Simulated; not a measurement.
# H4F6Zr2, a composed functional: a self-consistent calculation at fixed positions

Program: an electronic-structure code (development build), plane waves with its own PAW datasets. The cell is a known structure type with other elements put in, at an estimated volume, with no exact symmetry. It was generated, and needn't be a real material.

## Input

Lengths are in Å, energies in eV and positions fractional. Keys for the starting density, mixing and convergence are left out.

```yaml
crystal:
  lattice:
    - [2.60748837, 4.4386582, 0.00418968]
    - [2.72911908, -4.51150652, -0.00655683]
    - [2.04632796, -0.0338573, -4.93376818]
  atoms:
    - { symbol: H, position: [0.735676, 0.256818, 0.753336] }
    - { symbol: H, position: [0.267694, 0.73048, 0.256622] }
    - { symbol: F, position: [0.513904, 0.00067, 0.504465] }
    - { symbol: F, position: [0.9866, 0.498798, 0.002853] }
    - { symbol: Zr, position: [0.056073, 0.882968, 0.7651] }
    - { symbol: Zr, position: [0.909573, 0.060242, 0.261375] }
    - { symbol: F, position: [0.867817, 0.700031, 0.525619] }
    - { symbol: F, position: [0.34764, 0.123207, 0.962626] }
    - { symbol: F, position: [0.157985, 0.307683, 0.494336] }
    - { symbol: F, position: [0.675503, 0.838434, 0.025278] }
    - { symbol: H, position: [0.440666, 0.567894, 0.749481] }
    - { symbol: H, position: [0.570238, 0.419429, 0.274534] }
kpoints:
  mp_grid: { grid: [4, 4, 4], shift: [0.5, 0.5, 0.0] }
magnetization:
  spin_polarized: false
scf:
  occupations: { method: fermi_dirac }
hamiltonian:
  pseudopotentials: { kind: paw }
  xc:
    exchange: { pbe: { weight: 1.0, kappa: 1.174, mu: 0.1152 } }
    correlation: { lyp: 1.0 }
basis:
  ecutwfc: 420
```

## Result

- Free energy: -13085.8087 eV per cell, -1090.4841 eV per atom (its zero depends on the PAW datasets)
- Energy extrapolated to zero smearing: -13085.6655 eV per cell
- Valence electrons: 70
- k-points at the start of the run: 32
- Spin: not polarised

Electrons near each atom are the smooth valence density's integral over a sphere (radii in Å: H 0.66, F 0.96, Zr 1.40). The spheres may overlap, only waves up to 11 Å⁻¹ are summed, and the values aren't ionic charges.

| Atom | Electrons |
|---|---|
| H 1 | 0.49 |
| H 2 | 0.51 |
| F 3 | 6.72 |
| F 4 | 6.73 |
| Zr 5 | 10.56 |
| Zr 6 | 10.24 |
| F 7 | 6.82 |
| F 8 | 6.69 |
| F 9 | 6.70 |
| F 10 | 6.75 |
| H 11 | 0.54 |
| H 12 | 0.52 |

Long-wave Fourier components of the smooth valence density, as its integral over the cell times exp(-iG·r), in electrons:

| h k l | d, Å | Re | Im |
|---|---|---|---|
| 0 0 1 | 4.933 | -0.08 | 1.34 |
| 1 -1 0 | 4.474 | 6.62 | -1.73 |
| 0 1 0 | 4.361 | 15.3 | 3.31 |
| 1 0 0 | 4.273 | 13.6 | 2.41 |
| 0 1 1 | 4.016 | -6.90 | 0.80 |
| 1 0 1 | 3.939 | 5.71 | 1.17 |
| 1 -1 -1 | 3.318 | -15.3 | -1.55 |
| 1 -1 1 | 3.310 | 10.6 | -2.81 |
| 0 1 -1 | 2.825 | 3.86 | 1.89 |
| 1 0 -1 | 2.803 | -5.95 | 0.17 |
| 1 1 1 | 2.647 | -1.31 | -3.48 |
| 1 -2 0 | 2.579 | -0.60 | -1.83 |
| 0 1 2 | 2.551 | 0.10 | 1.49 |
| 1 0 2 | 2.530 | -1.32 | -0.24 |

This state isn't known to be the ground state.
